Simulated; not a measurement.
# Zn2, r2SCAN: a self-consistent calculation at fixed positions

Program: an electronic-structure code (development build), plane waves with its own PAW datasets. The cell is a known structure type with other elements put in, then strained and with its atoms displaced. It was generated, and needn't be a real material.

## Input

Lengths are in Å, energies in eV and positions fractional. Keys for the starting density, mixing and convergence are left out.

```yaml
crystal:
  lattice:
    - [3.140805, -0.012257, -0.025397]
    - [-1.581017, 2.742836, 0.012112]
    - [-0.041232, -0.001099, 5.145949]
  atoms:
    - { symbol: Zn, position: [0.323095, 0.629672, 0.260075] }
    - { symbol: Zn, position: [0.667154, 0.343353, 0.725696] }
kpoints:
  mp_grid: { grid: [7, 7, 4], shift: [0.0, 0.0, 0.0] }
magnetization:
  spin_polarized: false
scf:
  occupations: { method: fermi_dirac }
  lower_state_search: "off"
hamiltonian:
  pseudopotentials: { kind: paw }
  xc: r2scan
basis:
  ecutwfc: 500
```

## Result

- Free energy: -6650.3871 eV per cell, -3325.1936 eV per atom (its zero depends on the PAW datasets)
- Energy extrapolated to zero smearing: -6650.3793 eV per cell
- Valence electrons: 24
- k-points at the start of the run: 99
- Spin: not polarised

Electrons near each atom are the smooth valence density's integral over a sphere (radii in Å: Zn 1.40). The spheres may overlap, only waves up to 11 Å⁻¹ are summed, and the values aren't ionic charges.

| Atom | Electrons |
|---|---|
| Zn 1 | 10.91 |
| Zn 2 | 10.91 |

Long-wave Fourier components of the smooth valence density, as its integral over the cell times exp(-iG·r), in electrons:

| h k l | d, Å | Re | Im |
|---|---|---|---|
| 0 0 1 | 5.145 | -2.24 | -0.10 |
| 0 1 0 | 2.737 | -9.90 | -0.84 |
| 1 -1 0 | 2.733 | -6.33 | 0.34 |
| 1 0 0 | 2.715 | -7.46 | -0.23 |
| 0 0 2 | 2.573 | -14.9 | -1.34 |
| 1 -1 -1 | 2.428 | -12.8 | 1.26 |
| 0 1 -1 | 2.417 | -10.4 | -0.42 |
| 0 1 1 | 2.416 | 12.3 | 1.61 |
| 1 0 -1 | 2.415 | 13.6 | -0.19 |
| 1 -1 1 | 2.400 | 14.0 | -0.13 |
| 1 0 1 | 2.387 | -12.0 | -0.91 |
| 1 -1 -2 | 1.886 | 7.11 | -1.03 |
| 1 0 -2 | 1.881 | 3.30 | -0.19 |
| 0 1 -2 | 1.875 | 9.46 | -0.04 |

This state isn't known to be the ground state.
